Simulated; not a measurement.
# Ni2C2O6, PBE +U: a self-consistent calculation at fixed positions

Program: an electronic-structure code (development build), plane waves with its own PAW datasets. The cell is a known structure type with other elements put in, at an estimated volume. It was generated, and needn't be a real material.

## Input

Lengths are in Å, energies in eV and positions fractional. Keys for the starting density, mixing and convergence are left out.

```yaml
crystal:
  lattice:
    - [4.624241, 0.0, 0.0]
    - [-2.31212, 4.004713, 0.0]
    - [0.0, -2.669805, 4.947485]
  atoms:
    - { symbol: Ni, position: [0.0, 0.0, 0.0], spin: 2.0 }
    - { symbol: Ni, position: [0.5, 0.0, 0.5], spin: -2.0 }
    - { symbol: C, position: [0.25, 0.5, 0.75] }
    - { symbol: C, position: [0.75, 0.5, 0.25] }
    - { symbol: O, position: [0.9734, 0.2234, 0.75] }
    - { symbol: O, position: [0.5266, 0.5, 0.75] }
    - { symbol: O, position: [0.25, 0.7766, 0.75] }
    - { symbol: O, position: [0.0266, 0.7766, 0.25] }
    - { symbol: O, position: [0.4734, 0.5, 0.25] }
    - { symbol: O, position: [0.75, 0.2234, 0.25] }
kpoints:
  mp_grid: { grid: [5, 5, 4], shift: [0.0, 0.0, 0.0] }
magnetization:
  spin_polarized: true
scf:
  occupations: { method: fermi_dirac }
hamiltonian:
  pseudopotentials: { kind: paw }
  xc: pbe
  hubbard:
    sites: [{ species: Ni, l: d, u: 2.04, j: 0.92 }]
    projectors: all-electron-ortho-atomic
basis:
  ecutwfc: 420
```

## Result

- Free energy: -15582.3455 eV per cell, -1558.2346 eV per atom (its zero depends on the PAW datasets)
- Energy extrapolated to zero smearing: -15582.3455 eV per cell
- Valence electrons: 80
- k-points at the start of the run: 51
- Spin: collinear
- Total spin moment of the cell: about 0.0 μB

Electrons near each atom are the smooth valence density's integral over a sphere (radii in Å: Ni 1.38, C 1.06, O 0.95). The spheres may overlap, only waves up to 11 Å⁻¹ are summed, and the values aren't ionic charges. The spin moments are the program's own, from other spheres that don't overlap.

| Atom | Electrons | Spin moment, μB |
|---|---|---|
| Ni 1 | 17.38 | 1.63 |
| Ni 2 | 17.38 | -1.63 |
| C 3 | 6.04 | 0.00 |
| C 4 | 6.04 | 0.00 |
| O 5 | 6.00 | 0.00 |
| O 6 | 6.00 | 0.00 |
| O 7 | 6.00 | 0.00 |
| O 8 | 6.00 | 0.00 |
| O 9 | 6.00 | 0.00 |
| O 10 | 6.00 | 0.00 |

Long-wave Fourier components of the smooth valence density, as its integral over the cell times exp(-iG·r), in electrons:

| h k l | d, Å | Re | Im |
|---|---|---|---|
| 0 1 0 | 3.524 | 17.6 | 0.00 |
| 1 0 -1 | 3.524 | 17.6 | 0.00 |
| 1 -1 1 | 3.524 | 17.6 | 0.00 |
| 1 0 1 | 2.722 | 34.7 | 0.00 |
| 1 -1 -1 | 2.722 | 34.7 | 0.00 |
| 0 1 -2 | 2.722 | 34.7 | 0.00 |
| 0 0 2 | 2.474 | -2.00 | 0.00 |
| 2 -1 0 | 2.312 | 16.9 | 0.00 |
| 1 1 -1 | 2.312 | 16.9 | 0.00 |
| 1 -2 1 | 2.312 | 16.9 | 0.00 |
| 2 -1 -1 | 2.095 | 14.8 | 0.00 |
| 1 1 0 | 2.095 | 14.8 | 0.00 |
| 1 1 -2 | 2.095 | -14.8 | 0.00 |
| 1 -2 0 | 2.095 | -14.8 | 0.00 |

This state isn't known to be the ground state.
